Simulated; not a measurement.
# Br2F6Pd2Sb2, BLYP: a self-consistent calculation at fixed positions

Program: an electronic-structure code (development build), plane waves with its own PAW datasets. The cell is a known structure type with other elements put in, at an estimated volume. It was generated, and needn't be a real material.

## Input

Lengths are in Å, energies in eV and positions fractional. Keys for the starting density, mixing and convergence are left out.

```yaml
crystal:
  lattice:
    - [7.177245, 0.0, 0.0]
    - [-0.977993, 4.017974, 0.0]
    - [-2.826449, -2.240909, 7.452899]
  atoms:
    - { symbol: Br, position: [0.7687, 0.4343, 0.0704] }
    - { symbol: Br, position: [0.2313, 0.5657, 0.9296] }
    - { symbol: F, position: [0.435, 0.403, 0.32] }
    - { symbol: F, position: [0.565, 0.597, 0.68] }
    - { symbol: Pd, position: [0.6864, 0.0097, 0.3447] }
    - { symbol: Pd, position: [0.3136, 0.9903, 0.6553] }
    - { symbol: Sb, position: [0.1626, 0.3091, 0.2099] }
    - { symbol: Sb, position: [0.8374, 0.6909, 0.7901] }
    - { symbol: F, position: [0.125, 0.306, 0.415] }
    - { symbol: F, position: [0.875, 0.694, 0.585] }
    - { symbol: F, position: [0.236, 0.764, 0.301] }
    - { symbol: F, position: [0.764, 0.236, 0.699] }
kpoints:
  mp_grid: { grid: [3, 5, 3], shift: [0.0, 0.5, 0.5] }
magnetization:
  spin_polarized: false
scf:
  occupations: { method: fermi_dirac, width: 0.0101 }
  lower_state_search: "off"
hamiltonian:
  pseudopotentials: { kind: paw }
  xc: blyp
basis:
  ecutwfc: 420
```

## Result

- Free energy: -37425.6698 eV per cell, -3118.8058 eV per atom (its zero depends on the PAW datasets)
- Energy extrapolated to zero smearing: -37425.6654 eV per cell
- Valence electrons: 122
- k-points at the start of the run: 23
- Spin: not polarised

Electrons near each atom are the smooth valence density's integral over a sphere (radii in Å: Br 1.40, F 0.96, Pd 1.40, Sb 1.40). The spheres may overlap, only waves up to 11 Å⁻¹ are summed, and the values aren't ionic charges.

| Atom | Electrons |
|---|---|
| Br 1 | 6.07 |
| Br 2 | 6.07 |
| F 3 | 6.85 |
| F 4 | 6.85 |
| Pd 5 | 16.76 |
| Pd 6 | 16.76 |
| Sb 7 | 14.50 |
| Sb 8 | 14.50 |
| F 9 | 6.80 |
| F 10 | 6.80 |
| F 11 | 6.87 |
| F 12 | 6.87 |

Long-wave Fourier components of the smooth valence density, as its integral over the cell times exp(-iG·r), in electrons:

| h k l | d, Å | Re | Im |
|---|---|---|---|
| 0 0 1 | 7.453 | -22.5 | 0.00 |
| 1 0 0 | 6.384 | 0.60 | 0.00 |
| 1 0 -1 | 6.247 | 22.0 | 0.00 |
| 1 0 1 | 4.101 | -6.02 | 0.00 |
| 1 0 -2 | 3.993 | 12.9 | 0.00 |
| 0 1 -1 | 3.908 | 5.77 | 0.00 |
| 1 -1 0 | 3.900 | 1.40 | 0.00 |
| 0 1 0 | 3.848 | -0.60 | 0.00 |
| 0 0 2 | 3.726 | -34.0 | 0.00 |
| 1 -1 1 | 3.522 | 33.7 | 0.00 |
| 2 0 -1 | 3.485 | 33.4 | 0.00 |
| 1 -1 -1 | 3.392 | -31.6 | 0.00 |
| 2 0 0 | 3.192 | -34.6 | 0.00 |
| 0 1 -2 | 3.172 | -2.26 | 0.00 |

This state isn't known to be the ground state.
